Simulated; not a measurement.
# Au2La2Mg4, r2SCAN: a self-consistent calculation at fixed positions

Program: an electronic-structure code (development build), plane waves with its own PAW datasets. The cell is strained, with displaced atoms. It was generated, and needn't be a real material.

## Input

Lengths are in Å, energies in eV and positions fractional. Keys for the starting density, mixing and convergence are left out.

```yaml
crystal:
  lattice:
    - [4.670589, 0.002642, -0.002292]
    - [2.332192, -5.49261, 0.001383]
    - [0.004105, 0.003857, -8.372332]
  atoms:
    - { symbol: Au, position: [0.766646, 0.477425, 0.728415] }
    - { symbol: Au, position: [0.236143, 0.5574, 0.261794] }
    - { symbol: La, position: [0.03446, 0.866822, 0.777692] }
    - { symbol: La, position: [0.89134, 0.123189, 0.230592] }
    - { symbol: Mg, position: [0.378028, 0.345463, 0.936516] }
    - { symbol: Mg, position: [0.647397, 0.700392, 0.432793] }
    - { symbol: Mg, position: [0.622635, 0.717283, 0.074362] }
    - { symbol: Mg, position: [0.306492, 0.336832, 0.55094] }
kpoints:
  mp_grid: { grid: [4, 4, 2], shift: [0.0, 0.0, 0.0] }
magnetization:
  spin_polarized: false
scf:
  occupations: { method: fermi_dirac, width: 0.0483 }
  lower_state_search: "off"
hamiltonian:
  pseudopotentials: { kind: paw }
  xc: r2scan
basis:
  ecutwfc: 500
```

## Result

- Free energy: -46565.5127 eV per cell, -5820.6891 eV per atom (its zero depends on the PAW datasets)
- Energy extrapolated to zero smearing: -46565.4882 eV per cell
- Valence electrons: 100
- k-points at the start of the run: 20
- Spin: not polarised

Electrons near each atom are the smooth valence density's integral over a sphere (radii in Å: Au 1.40, La 1.40, Mg 1.40). The spheres may overlap, only waves up to 11 Å⁻¹ are summed, and the values aren't ionic charges.

| Atom | Electrons |
|---|---|
| Au 1 | 17.90 |
| Au 2 | 17.92 |
| La 3 | 8.12 |
| La 4 | 8.13 |
| Mg 5 | 8.90 |
| Mg 6 | 8.92 |
| Mg 7 | 8.91 |
| Mg 8 | 8.91 |

Long-wave Fourier components of the smooth valence density, as its integral over the cell times exp(-iG·r), in electrons:

| h k l | d, Å | Re | Im |
|---|---|---|---|
| 0 0 1 | 8.372 | -1.40 | -1.68 |
| 0 1 0 | 5.494 | -34.8 | 6.02 |
| 0 1 -1 | 4.595 | -4.70 | 3.17 |
| 0 1 1 | 4.591 | 14.9 | -1.82 |
| 1 0 0 | 4.300 | -5.67 | 1.52 |
| 1 1 0 | 4.297 | 0.41 | 3.49 |
| 0 0 2 | 4.186 | -18.2 | -0.65 |
| 1 0 1 | 3.827 | -15.9 | 3.25 |
| 1 1 1 | 3.824 | 18.1 | 0.03 |
| 1 0 -1 | 3.823 | 11.5 | -2.24 |
| 1 1 -1 | 3.822 | -8.25 | 5.26 |
| 0 1 -2 | 3.331 | 11.5 | -3.86 |
| 0 1 2 | 3.328 | 7.59 | -2.48 |
| 1 0 2 | 3.001 | -15.1 | -4.22 |

This state isn't known to be the ground state.
